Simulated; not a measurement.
# Mn2V2, PBE0: a self-consistent calculation at fixed positions

Program: an electronic-structure code (development build), plane waves with its own PAW datasets. The cell is strained, with displaced atoms. It was generated, and needn't be a real material.

## Input

Lengths are in Å, energies in eV and positions fractional. Keys for the starting density, mixing and convergence are left out.

```yaml
crystal:
  lattice:
    - [2.85178, 0.00076, -2.853514]
    - [0.000316, 2.850614, -0.000444]
    - [2.852045, -0.000128, 2.853779]
  atoms:
    - { symbol: Mn, position: [0.997008, 0.007344, 0.997685], spin: 4.5 }
    - { symbol: Mn, position: [0.500029, 0.998444, 0.504502], spin: 4.5 }
    - { symbol: V, position: [0.002519, 0.497725, 0.499421], spin: 2.0 }
    - { symbol: V, position: [0.496657, 0.503188, 0.001604], spin: 2.0 }
kpoints:
  mp_grid: { grid: [5, 6, 5], shift: [0, 0, 0] }
magnetization:
  spin_polarized: true
scf:
  occupations: { method: fermi_dirac }
hamiltonian:
  pseudopotentials: { kind: paw }
  xc: pbe0
basis:
  ecutwfc: 420
```

## Result

- Free energy: -13618.4911 eV per cell, -3404.6228 eV per atom (its zero depends on the PAW datasets)
- Energy extrapolated to zero smearing: -13618.4860 eV per cell
- Valence electrons: 56
- k-points at the start of the run: 76
- Spin: collinear
- Total spin moment of the cell: about 0.1 μB

Electrons near each atom are the smooth valence density's integral over a sphere (radii in Å: Mn 1.40, V 1.40). The spheres may overlap, only waves up to 11 Å⁻¹ are summed, and the values aren't ionic charges. The spin moments are the program's own, from other spheres that don't overlap.

| Atom | Electrons | Spin moment, μB |
|---|---|---|
| Mn 1 | 15.13 | 2.75 |
| Mn 2 | 15.13 | 2.75 |
| V 3 | 12.83 | -2.12 |
| V 4 | 12.83 | -2.12 |

Long-wave Fourier components of the smooth valence density, as its integral over the cell times exp(-iG·r), in electrons:

| h k l | d, Å | Re | Im |
|---|---|---|---|
| 0 0 1 | 4.035 | 0.00 | 0.38 |
| 1 0 0 | 4.034 | 0.00 | -0.14 |
| 1 0 -1 | 2.854 | 4.04 | 0.23 |
| 1 0 1 | 2.852 | 4.03 | 0.06 |
| 0 1 0 | 2.851 | 4.04 | -0.32 |
| 1 1 0 | 2.329 | 0.00 | -0.31 |
| 0 1 -1 | 2.328 | -0.01 | -0.71 |
| 0 1 1 | 2.328 | 0.00 | 0.21 |
| 1 -1 0 | 2.328 | -0.02 | 1.12 |
| 0 0 2 | 2.017 | 26.4 | -0.28 |
| 2 0 0 | 2.017 | 26.4 | 0.34 |
| 1 1 -1 | 2.017 | 26.4 | 0.00 |
| 1 -1 -1 | 2.016 | 26.4 | 0.61 |
| 1 1 1 | 2.016 | 26.4 | -0.28 |

This state isn't known to be the ground state.
